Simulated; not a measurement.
# Nb2O4Na2, PBEsol: a self-consistent calculation at fixed positions

Program: an electronic-structure code (development build), plane waves with its own PAW datasets. The cell is strained, with displaced atoms. It was generated, and needn't be a real material.

## Input

Lengths are in Å, energies in eV and positions fractional. Keys for the starting density, mixing and convergence are left out.

```yaml
crystal:
  lattice:
    - [2.922643, -0.017924, 0.005898]
    - [-1.476844, 2.537905, 0.019998]
    - [0.023247, 0.104437, 11.511661]
  atoms:
    - { symbol: Nb, position: [0.646305, 0.314676, 0.253951] }
    - { symbol: Nb, position: [0.313118, 0.640477, 0.751408] }
    - { symbol: O, position: [0.300673, 0.677612, 0.134724] }
    - { symbol: O, position: [0.692133, 0.332402, 0.640327] }
    - { symbol: O, position: [0.349985, 0.648567, 0.351946] }
    - { symbol: O, position: [0.666093, 0.346981, 0.857864] }
    - { symbol: Na, position: [0.977415, 0.02458, 0.001681] }
    - { symbol: Na, position: [0.025103, 0.031965, 0.499221] }
kpoints:
  mp_grid: { grid: [7, 7, 2], shift: [0.0, 0.5, 0.5] }
magnetization:
  spin_polarized: false
scf:
  occupations: { method: fermi_dirac }
  lower_state_search: "off"
hamiltonian:
  pseudopotentials: { kind: paw }
  xc: pbesol
basis:
  ecutwfc: 420
```

## Result

- Free energy: -14193.6250 eV per cell, -1774.2031 eV per atom (its zero depends on the PAW datasets)
- Energy extrapolated to zero smearing: -14193.6249 eV per cell
- Valence electrons: 68
- k-points at the start of the run: 49
- Spin: not polarised

Electrons near each atom are the smooth valence density's integral over a sphere (radii in Å: Nb 1.40, O 0.95, Na 1.40). The spheres may overlap, only waves up to 11 Å⁻¹ are summed, and the values aren't ionic charges.

| Atom | Electrons |
|---|---|
| Nb 1 | 12.07 |
| Nb 2 | 12.03 |
| O 3 | 5.71 |
| O 4 | 5.76 |
| O 5 | 5.85 |
| O 6 | 5.79 |
| Na 7 | 8.63 |
| Na 8 | 8.57 |

Long-wave Fourier components of the smooth valence density, as the integral over the cell of the density times exp(-iG·r), in electrons:

| h k l | d, Å | Re | Im |
|---|---|---|---|
| 0 0 1 | 11.510 | 0.16 | -0.12 |
| 0 0 2 | 5.755 | -9.67 | 0.35 |
| 0 0 3 | 3.837 | 0.92 | -0.29 |
| 0 0 4 | 2.877 | 10.2 | -2.57 |
| 1 -1 0 | 2.544 | -1.27 | 2.04 |
| 0 1 0 | 2.529 | -1.64 | -2.92 |
| 1 0 0 | 2.517 | 0.02 | -0.61 |
| 1 -1 -1 | 2.487 | -1.46 | 1.08 |
| 1 -1 1 | 2.481 | -0.16 | 0.82 |
| 0 1 1 | 2.479 | 1.27 | -0.43 |
| 1 0 1 | 2.465 | -1.20 | 2.14 |
| 0 1 -1 | 2.460 | -0.96 | 2.46 |
| 1 0 -1 | 2.452 | 1.80 | -0.30 |
| 1 -1 -2 | 2.332 | 17.6 | -0.24 |

This state isn't known to be the ground state.
